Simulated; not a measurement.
# S6PdTa2, PBE +U: a self-consistent calculation at fixed positions

Program: an electronic-structure code (development build), plane waves with its own PAW datasets. The cell is a slab in vacuum. It was generated, and needn't be a real material.

## Input

Lengths are in Å, energies in eV and positions fractional. Keys for the starting density, mixing and convergence are left out.

```yaml
crystal:
  lattice:
    - [6.200612, 0.0, 0.0]
    - [-1.873843, 9.581799, 0.0]
    - [0.0, 0.0, 17.033924]
  atoms:
    - { symbol: S, position: [0.700996, 0.767481, 0.100961] }
    - { symbol: S, position: [0.13244, 0.265042, 0.095409] }
    - { symbol: Pd, position: [0.937179, 0.024381, 0.098595], spin: 1.0 }
    - { symbol: S, position: [0.629178, 0.124596, 0.051408] }
    - { symbol: S, position: [0.212294, 0.889139, 0.13124] }
    - { symbol: Ta, position: [0.809374, 0.326248, 0.158533] }
    - { symbol: Ta, position: [0.037007, 0.715449, 0.033177] }
    - { symbol: S, position: [0.103978, 0.562548, 0.147967] }
    - { symbol: S, position: [0.738283, 0.47765, 0.023257] }
kpoints:
  mp_grid: { grid: [3, 2, 1], shift: [0.5, 0.0, 0.0] }
magnetization:
  spin_polarized: true
scf:
  occupations: { method: cold, width: 0.0243 }
hamiltonian:
  pseudopotentials: { kind: paw }
  xc: pbe
  hubbard:
    sites: [{ species: Pd, l: d, u_eff: 3.76 }]
    projectors: all-electron-ortho-atomic
basis:
  ecutwfc: 420
```

## Result

- Free energy: -32243.9380 eV per cell, -3582.6598 eV per atom (its zero depends on the PAW datasets)
- Energy extrapolated to zero smearing: -32243.9380 eV per cell
- Valence electrons: 80
- k-points at the start of the run: 4
- Spin: collinear, with every site's spin moment under 0.01 μB

Electrons near each atom are the smooth valence density's integral over a sphere (radii in Å: S 1.32, Pd 1.40, Ta 1.40). The spheres may overlap, only waves up to 11 Å⁻¹ are summed, and the values aren't ionic charges.

| Atom | Electrons |
|---|---|
| S 1 | 5.05 |
| S 2 | 5.14 |
| Pd 3 | 17.24 |
| S 4 | 5.04 |
| S 5 | 5.17 |
| Ta 6 | 10.75 |
| Ta 7 | 10.86 |
| S 8 | 5.15 |
| S 9 | 5.06 |

Eigenvalues of the Hubbard occupation matrices (spin up; spin down):

- Pd 3 4d: 0.70 0.95 0.98 0.98 0.99; 0.70 0.95 0.98 0.98 0.99

Long-wave Fourier components of the smooth valence density, as its integral over the cell times exp(-iG·r), in electrons:

| h k l | d, Å | Re | Im |
|---|---|---|---|
| 0 0 1 | 17.034 | 62.1 | -42.0 |
| 0 1 0 | 9.582 | 6.68 | -0.58 |
| 0 0 2 | 8.517 | 22.7 | -57.3 |
| 0 1 1 | 8.351 | 2.12 | -2.14 |
| 0 1 -1 | 8.351 | 10.8 | 6.60 |
| 0 1 2 | 6.366 | 0.35 | -2.26 |
| 0 1 -2 | 6.366 | 7.81 | 17.5 |
| 1 0 0 | 6.085 | 32.0 | 15.3 |
| 1 0 1 | 5.731 | 32.2 | -5.65 |
| 1 0 -1 | 5.731 | 17.2 | 29.6 |
| 0 0 3 | 5.678 | -10.2 | -42.9 |
| 1 -1 0 | 5.651 | -5.27 | -4.14 |
| 1 -1 1 | 5.364 | 0.67 | -1.10 |
| 1 -1 -1 | 5.364 | -3.94 | -8.79 |

This state isn't known to be the ground state.
